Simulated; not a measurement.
# Na4Cl8Ag2, a composed functional: a self-consistent calculation at fixed positions

Program: an electronic-structure code (development build), plane waves with its own PAW datasets. The cell is a known structure type with other elements put in, then strained and with its atoms displaced. It was generated, and needn't be a real material.

## Input

Lengths are in Å, energies in eV and positions fractional. Keys for the starting density, mixing and convergence are left out.

```yaml
crystal:
  lattice:
    - [4.102493, 0.016391, 0.039579]
    - [0.048211, 11.472515, 0.04848]
    - [-0.241857, 0.027847, 7.036755]
  atoms:
    - { symbol: Na, position: [0.517554, 0.171118, 0.39697] }
    - { symbol: Na, position: [0.475134, 0.681538, 0.121487] }
    - { symbol: Na, position: [0.496789, 0.826528, 0.602977] }
    - { symbol: Na, position: [0.533273, 0.30826, 0.897837] }
    - { symbol: Cl, position: [0.023737, 0.18856, 0.125241] }
    - { symbol: Cl, position: [0.961297, 0.686646, 0.382921] }
    - { symbol: Cl, position: [0.971469, 0.799604, 0.869091] }
    - { symbol: Cl, position: [0.969433, 0.312637, 0.597691] }
    - { symbol: Ag, position: [0.018659, 0.998851, 0.986512] }
    - { symbol: Ag, position: [0.012297, 0.503261, 0.493976] }
    - { symbol: Cl, position: [0.471698, 0.952442, 0.252842] }
    - { symbol: Cl, position: [0.589414, 0.433978, 0.250737] }
    - { symbol: Cl, position: [0.548403, 0.050966, 0.768083] }
    - { symbol: Cl, position: [0.452671, 0.538636, 0.74435] }
kpoints:
  mp_grid: { grid: [5, 2, 3], shift: [0.0, 0.5, 0.0] }
magnetization:
  spin_polarized: false
scf:
  occupations: { method: gaussian, width: 0.0106 }
  lower_state_search: "off"
hamiltonian:
  pseudopotentials: { kind: paw }
  xc: { exchange: b88, correlation: pbe }
basis:
  ecutwfc: 420
```

## Result

- Free energy: -29853.2827 eV per cell, -2132.3773 eV per atom (its zero depends on the PAW datasets)
- Energy extrapolated to zero smearing: -29853.2824 eV per cell
- Valence electrons: 130
- k-points at the start of the run: 15
- Spin: not polarised

Electrons near each atom are the smooth valence density's integral over a sphere (radii in Å: Na 1.40, Cl 1.28, Ag 1.40). The spheres may overlap, only waves up to 11 Å⁻¹ are summed, and the values aren't ionic charges.

| Atom | Electrons |
|---|---|
| Na 1 | 8.23 |
| Na 2 | 8.18 |
| Na 3 | 8.21 |
| Na 4 | 8.19 |
| Cl 5 | 6.25 |
| Cl 6 | 6.32 |
| Cl 7 | 6.24 |
| Cl 8 | 6.27 |
| Ag 9 | 17.99 |
| Ag 10 | 18.14 |
| Cl 11 | 6.20 |
| Cl 12 | 6.18 |
| Cl 13 | 6.23 |
| Cl 14 | 6.19 |

Long-wave Fourier components of the smooth valence density, as its integral over the cell times exp(-iG·r), in electrons:

| h k l | d, Å | Re | Im |
|---|---|---|---|
| 0 1 0 | 11.472 | 0.98 | -0.73 |
| 0 0 1 | 7.039 | -1.32 | -0.44 |
| 0 1 1 | 6.021 | 29.6 | 1.24 |
| 0 1 -1 | 5.978 | 30.5 | -3.02 |
| 0 2 0 | 5.736 | 14.9 | -0.57 |
| 0 2 1 | 4.465 | -12.5 | 1.21 |
| 0 2 -1 | 4.429 | 10.7 | -1.64 |
| 1 0 0 | 4.101 | 1.36 | 2.20 |
| 1 1 0 | 3.872 | 1.34 | -0.47 |
| 1 -1 0 | 3.852 | -6.01 | -2.58 |
| 0 3 0 | 3.824 | 0.26 | -0.12 |
| 1 0 -1 | 3.582 | 0.03 | -2.59 |
| 0 0 2 | 3.519 | 18.0 | 4.22 |
| 1 0 1 | 3.506 | -0.49 | -1.10 |

This state isn't known to be the ground state.
